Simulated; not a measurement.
# Cl6ScCs2, r2SCAN: a self-consistent calculation at fixed positions

Program: an electronic-structure code (development build), plane waves with its own PAW datasets. The cell is a known structure type with other elements put in, then strained and with its atoms displaced. It was generated, and needn't be a real material.

## Input

Lengths are in Å, energies in eV and positions fractional. Keys for the starting density, mixing and convergence are left out.

```yaml
crystal:
  lattice:
    - [7.385701, 0.044341, -0.031184]
    - [-3.65445, 6.386532, 0.010537]
    - [-0.025282, -0.004732, 5.994071]
  atoms:
    - { symbol: Cl, position: [0.169524, 0.812424, 0.216515] }
    - { symbol: Cl, position: [0.127351, 0.282922, 0.225616] }
    - { symbol: Cl, position: [0.667083, 0.817966, 0.207474] }
    - { symbol: Cl, position: [0.829585, 0.192045, 0.712927] }
    - { symbol: Cl, position: [0.293455, 0.147149, 0.779805] }
    - { symbol: Cl, position: [0.799738, 0.639873, 0.696526] }
    - { symbol: Sc, position: [0.020734, 0.003126, 0.986349] }
    - { symbol: Cs, position: [0.622317, 0.322928, 0.265161] }
    - { symbol: Cs, position: [0.307736, 0.671552, 0.753104] }
kpoints:
  mp_grid: { grid: [3, 3, 3], shift: [0.0, 0.0, 0.0] }
magnetization:
  spin_polarized: false
scf:
  occupations: { method: cold, width: 0.0206 }
  lower_state_search: "off"
hamiltonian:
  pseudopotentials: { kind: paw }
  xc: r2scan
basis:
  ecutwfc: 500
```

## Result

- Free energy: -20031.2753 eV per cell, -2225.6973 eV per atom (its zero depends on the PAW datasets)
- Energy extrapolated to zero smearing: -20031.2748 eV per cell
- Valence electrons: 71
- k-points at the start of the run: 14
- Spin: not polarised

Electrons near each atom are the smooth valence density's integral over a sphere (radii in Å: Cl 1.28, Sc 1.40, Cs 1.40). The spheres may overlap, only waves up to 11 Å⁻¹ are summed, and the values aren't ionic charges.

| Atom | Electrons |
|---|---|
| Cl 1 | 6.20 |
| Cl 2 | 6.25 |
| Cl 3 | 6.15 |
| Cl 4 | 6.10 |
| Cl 5 | 6.34 |
| Cl 6 | 6.10 |
| Sc 7 | 9.67 |
| Cs 8 | 6.69 |
| Cs 9 | 6.68 |

Long-wave Fourier components of the smooth valence density, as its integral over the cell times exp(-iG·r), in electrons:

| h k l | d, Å | Re | Im |
|---|---|---|---|
| 1 0 0 | 6.432 | 9.24 | -1.97 |
| 0 1 0 | 6.408 | 8.62 | -0.92 |
| 1 -1 0 | 6.366 | 8.82 | -2.46 |
| 0 0 1 | 5.994 | 10.0 | 0.52 |
| 1 0 -1 | 4.403 | 6.55 | -6.99 |
| 0 1 -1 | 4.381 | 10.0 | 1.58 |
| 1 -1 -1 | 4.378 | 9.04 | 1.70 |
| 0 1 1 | 4.374 | 10.1 | 0.09 |
| 1 0 1 | 4.367 | 7.71 | -3.89 |
| 1 -1 1 | 4.350 | 8.80 | -0.99 |
| 1 1 0 | 3.717 | 7.65 | -5.46 |
| 2 -1 0 | 3.693 | 5.93 | 2.18 |
| 1 -2 0 | 3.679 | 7.15 | 2.05 |
| 2 0 0 | 3.216 | -8.74 | -6.00 |

This state isn't known to be the ground state.
